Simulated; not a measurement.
# Ca4Si4Ge4, PBE: a self-consistent calculation at fixed positions

Program: an electronic-structure code (development build), plane waves with its own PAW datasets. The cell is a known structure type with other elements put in, then strained and with its atoms displaced. It was generated, and needn't be a real material.

## Input

Lengths are in Å, energies in eV and positions fractional. Keys for the starting density, mixing and convergence are left out.

```yaml
crystal:
  lattice:
    - [4.111436, 0.001481, -0.001483]
    - [-2.054435, 3.557085, -0.000123]
    - [-0.00608, -0.004094, 16.907196]
  atoms:
    - { symbol: Ca, position: [0.021004, 0.005565, 0.23859] }
    - { symbol: Ca, position: [0.104017, 0.016648, 0.750522] }
    - { symbol: Si, position: [0.276129, 0.626312, 0.169533] }
    - { symbol: Si, position: [0.676178, 0.30376, 0.649386] }
    - { symbol: Si, position: [0.371958, 0.562013, 0.353249] }
    - { symbol: Si, position: [0.712449, 0.34852, 0.868574] }
    - { symbol: Ge, position: [0.3026, 0.532837, 0.608817] }
    - { symbol: Ge, position: [0.652948, 0.358684, 0.113827] }
    - { symbol: Ge, position: [0.3175, 0.606233, 0.876307] }
    - { symbol: Ge, position: [0.669544, 0.331722, 0.375173] }
    - { symbol: Ca, position: [0.957274, 0.974716, 0.001626] }
    - { symbol: Ca, position: [0.027262, 0.04775, 0.514178] }
kpoints:
  mp_grid: { grid: [5, 5, 1], shift: [0.5, 0.0, 0.5] }
magnetization:
  spin_polarized: false
scf:
  occupations: { method: gaussian, width: 0.0123 }
  lower_state_search: "off"
hamiltonian:
  pseudopotentials: { kind: paw }
  xc: pbe
basis:
  ecutwfc: 420
```

## Result

- Free energy: -26989.0280 eV per cell, -2249.0857 eV per atom (its zero depends on the PAW datasets)
- Energy extrapolated to zero smearing: -26989.0276 eV per cell
- Valence electrons: 112
- k-points at the start of the run: 13
- Spin: not polarised

Electrons near each atom are the smooth valence density's integral over a sphere (radii in Å: Ca 1.40, Si 1.40, Ge 1.40). The spheres may overlap, only waves up to 11 Å⁻¹ are summed, and the values aren't ionic charges.

| Atom | Electrons |
|---|---|
| Ca 1 | 8.82 |
| Ca 2 | 8.62 |
| Si 3 | 3.46 |
| Si 4 | 3.46 |
| Si 5 | 3.82 |
| Si 6 | 3.58 |
| Ge 7 | 13.32 |
| Ge 8 | 13.06 |
| Ge 9 | 13.30 |
| Ge 10 | 13.35 |
| Ca 11 | 8.50 |
| Ca 12 | 8.63 |

Long-wave Fourier components of the smooth valence density, as its integral over the cell times exp(-iG·r), in electrons:

| h k l | d, Å | Re | Im |
|---|---|---|---|
| 0 0 1 | 16.907 | 0.43 | -0.10 |
| 0 0 2 | 8.454 | 0.60 | -2.05 |
| 0 0 3 | 5.636 | -2.06 | 4.31 |
| 0 0 4 | 4.227 | -22.8 | -6.40 |
| 1 0 0 | 3.561 | 2.29 | -5.62 |
| 1 -1 0 | 3.559 | 12.4 | -0.49 |
| 0 1 0 | 3.558 | -9.65 | -11.7 |
| 1 0 -1 | 3.485 | -24.0 | 1.93 |
| 1 0 1 | 3.484 | 23.4 | 5.57 |
| 1 -1 -1 | 3.483 | 18.5 | -5.80 |
| 1 -1 1 | 3.482 | -21.5 | 0.34 |
| 0 1 -1 | 3.482 | 15.0 | 9.15 |
| 0 1 1 | 3.481 | -12.0 | 3.53 |
| 0 0 5 | 3.381 | 3.47 | 4.56 |

This state isn't known to be the ground state.
